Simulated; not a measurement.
# Yb2Ni2Si2, RPBE: a self-consistent calculation at fixed positions

Program: an electronic-structure code (development build), plane waves with its own PAW datasets. The cell is a known structure type with other elements put in, at an estimated volume. It was generated, and needn't be a real material.

## Input

Lengths are in Å, energies in eV and positions fractional. Keys for the starting density, mixing and convergence are left out.

```yaml
crystal:
  lattice:
    - [2.054996, 3.559352, 0.0]
    - [-2.054996, 3.559352, 0.0]
    - [0.0, 0.0, 7.115361]
  atoms:
    - { symbol: Yb, position: [0.0, 0.0, 0.0] }
    - { symbol: Yb, position: [0.0, 0.0, 0.5] }
    - { symbol: Ni, position: [0.3333, 0.3334, 0.25] }
    - { symbol: Ni, position: [0.6666, 0.6667, 0.75] }
    - { symbol: Si, position: [0.3333, 0.3334, 0.75] }
    - { symbol: Si, position: [0.6666, 0.6667, 0.25] }
kpoints:
  mp_grid: { grid: [5, 5, 3], shift: [0.0, 0.0, 0.0] }
magnetization:
  spin_polarized: false
scf:
  occupations: { method: fermi_dirac }
  lower_state_search: "off"
hamiltonian:
  pseudopotentials: { kind: paw }
  xc: rpbe
basis:
  ecutwfc: 420
```

## Result

- Free energy: -40585.1698 eV per cell, -6764.1950 eV per atom (its zero depends on the PAW datasets)
- Energy extrapolated to zero smearing: -40585.0352 eV per cell
- Valence electrons: 92
- k-points at the start of the run: 18
- Spin: not polarised

Electrons near each atom are the smooth valence density's integral over a sphere (radii in Å: Yb 1.40, Ni 1.38, Si 1.40). The spheres may overlap, only waves up to 11 Å⁻¹ are summed, and the values aren't ionic charges.

| Atom | Electrons |
|---|---|
| Yb 1 | 22.10 |
| Yb 2 | 22.10 |
| Ni 3 | 17.79 |
| Ni 4 | 17.79 |
| Si 5 | 3.49 |
| Si 6 | 3.49 |

Long-wave Fourier components of the smooth valence density, as the integral over the cell of the density times exp(-iG·r), in electrons:

| h k l | d, Å | Re | Im |
|---|---|---|---|
| 0 1 0 | 3.559 | 19.7 | 0.01 |
| 1 0 0 | 3.559 | 19.7 | -0.01 |
| 1 1 0 | 3.559 | 19.7 | 0.00 |
| 0 0 2 | 3.558 | 3.32 | 0.00 |
| 0 1 1 | 3.183 | -22.1 | 0.01 |
| 0 1 -1 | 3.183 | 22.1 | -0.01 |
| 1 0 1 | 3.183 | -22.1 | -0.01 |
| 1 0 -1 | 3.183 | 22.1 | 0.01 |
| 1 1 1 | 3.183 | 22.1 | 0.00 |
| 1 1 -1 | 3.183 | -22.1 | 0.00 |
| 0 1 2 | 2.516 | 42.0 | 0.00 |
| 0 1 -2 | 2.516 | 42.0 | 0.00 |
| 1 0 2 | 2.516 | 42.0 | 0.00 |
| 1 0 -2 | 2.516 | 42.0 | 0.00 |

This state isn't known to be the ground state. Spin polarisation was switched off, and a magnetic state may lie much lower.
